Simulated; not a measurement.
# SnMg2, a composed functional: a self-consistent calculation at fixed positions

Program: an electronic-structure code (development build), plane waves with its own PAW datasets. The cell is strained, with displaced atoms. It was generated, and needn't be a real material.

## Input

Lengths are in Å, energies in eV and positions fractional. Keys for the starting density, mixing and convergence are left out.

```yaml
crystal:
  lattice:
    - [0.07418, 3.467954, 3.62909]
    - [3.506442, 0.088889, 3.614381]
    - [3.368586, 3.315388, 0.226746]
  atoms:
    - { symbol: Sn, position: [0.979255, 0.969192, 0.039388] }
    - { symbol: Mg, position: [0.133871, 0.344182, 0.265583] }
    - { symbol: Mg, position: [0.758186, 0.787257, 0.696965] }
kpoints:
  mp_grid: { grid: [3, 3, 3], shift: [0, 0, 0] }
magnetization:
  spin_polarized: false
scf:
  occupations: { method: fermi_dirac }
hamiltonian:
  pseudopotentials: { kind: paw }
  xc:
    exchange: pbe
    correlation: pbe
    exx: { coeff: 0.424, omega: 0.123 }
basis:
  ecutwfc: 420
```

## Result

The hybrid ran on the mesh above. Its free energy and density were then corrected to a 5×5×5 mesh, by adding the change that a PBE run showed between the two meshes.

- Free energy: -9879.7422 eV per cell, -3293.2474 eV per atom (its zero depends on the PAW datasets)
- Valence electrons: 34
- k-points at the start of the run: 14
- Spin: not polarised

Electrons near each atom are the smooth valence density's integral over a sphere (radii in Å: Sn 1.40, Mg 1.40). The spheres may overlap, only waves up to 11 Å⁻¹ are summed, and the values aren't ionic charges.

| Atom | Electrons |
|---|---|
| Sn 1 | 12.53 |
| Mg 2 | 8.89 |
| Mg 3 | 8.92 |

Long-wave Fourier components of the smooth valence density, as its integral over the cell times exp(-iG·r), in electrons:

| h k l | d, Å | Re | Im |
|---|---|---|---|
| 1 1 1 | 4.088 | 10.4 | 0.80 |
| 1 0 0 | 3.980 | 15.7 | 3.31 |
| 0 1 0 | 3.953 | 7.39 | 3.14 |
| 0 0 1 | 3.748 | 6.12 | -2.81 |
| 1 1 0 | 3.497 | -5.76 | 4.10 |
| 0 1 1 | 3.395 | -3.97 | 3.51 |
| 1 0 1 | 3.341 | -4.12 | -7.49 |
| 1 2 1 | 2.515 | 18.4 | -2.82 |
| 2 1 1 | 2.506 | 17.8 | 5.92 |
| 1 -1 0 | 2.408 | 14.3 | 6.94 |
| 1 0 -1 | 2.363 | 16.0 | 4.63 |
| 1 1 2 | 2.355 | 18.3 | 0.89 |
| 0 1 -1 | 2.334 | 16.3 | -3.69 |
| 2 2 1 | 2.171 | 7.73 | 2.19 |

This state isn't known to be the ground state.
